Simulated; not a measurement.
# SH, HSE06: a self-consistent calculation at fixed positions

Program: an electronic-structure code (development build), plane waves with its own PAW datasets. The system is an isolated atom, molecule or cluster in a periodic box.

## Input

Lengths are in Å, energies in eV and positions fractional. Keys for the starting density, mixing and convergence are left out.

```yaml
crystal:
  lattice:
    - [9.001157, 0.0, 0.0]
    - [0.0, 8.434809, 0.0]
    - [0.0, 0.0, 7.89347]
  atoms:
    - { symbol: S, position: [0.438260573, 0.455402938, 0.48185809], spin: 1.0 }
    - { symbol: H, position: [0.561739427, 0.544597062, 0.51814191] }
kpoints:
  mp_grid: { grid: [1, 1, 1], shift: [0, 0, 0] }
magnetization:
  spin_polarized: true
scf:
  occupations: { method: gaussian, width: 0.1227 }
hamiltonian:
  pseudopotentials: { kind: paw }
  xc: hse06
basis:
  ecutwfc: 420
```

## Result

- Free energy: -917.0426 eV per cell, -458.5213 eV per atom (its zero depends on the PAW datasets)
- Energy extrapolated to zero smearing: -917.0426 eV per cell
- Valence electrons: 7
- k-points at the start of the run: 1
- Spin: collinear
- Total spin moment of the cell: about 1.0 μB

Electrons near each atom are the smooth valence density's integral over a sphere (radii in Å: S 1.32, H 0.66). The spheres may overlap, only waves up to 11 Å⁻¹ are summed, and the values aren't ionic charges. The spin moments are the program's own, from other spheres that don't overlap.

| Atom | Electrons | Spin moment, μB |
|---|---|---|
| S 1 | 5.14 | 0.14 |
| H 2 | 0.73 | -0.01 |

Long-wave Fourier components of the smooth valence density, as its integral over the cell times exp(-iG·r), in electrons:

| h k l | d, Å | Re | Im |
|---|---|---|---|
| 1 0 0 | 9.001 | -5.90 | -1.77 |
| 0 1 0 | 8.435 | -6.01 | -1.27 |
| 0 0 1 | 7.894 | -6.21 | -0.52 |
| 1 1 0 | 6.155 | 4.57 | 2.59 |
| 1 -1 0 | 6.155 | 5.56 | 0.43 |
| 1 0 1 | 5.935 | 5.02 | 1.98 |
| 1 0 -1 | 5.935 | 5.49 | 1.11 |
| 0 1 1 | 5.763 | 5.16 | 1.54 |
| 0 1 -1 | 5.763 | 5.54 | 0.67 |
| 1 1 1 | 4.854 | -3.71 | -2.58 |
| 1 1 -1 | 4.854 | -4.45 | -1.94 |
| 1 -1 1 | 4.854 | -4.92 | -0.78 |
| 1 -1 -1 | 4.854 | -5.00 | 0.02 |
| 2 0 0 | 4.501 | 3.49 | 2.35 |

This state isn't known to be the ground state.
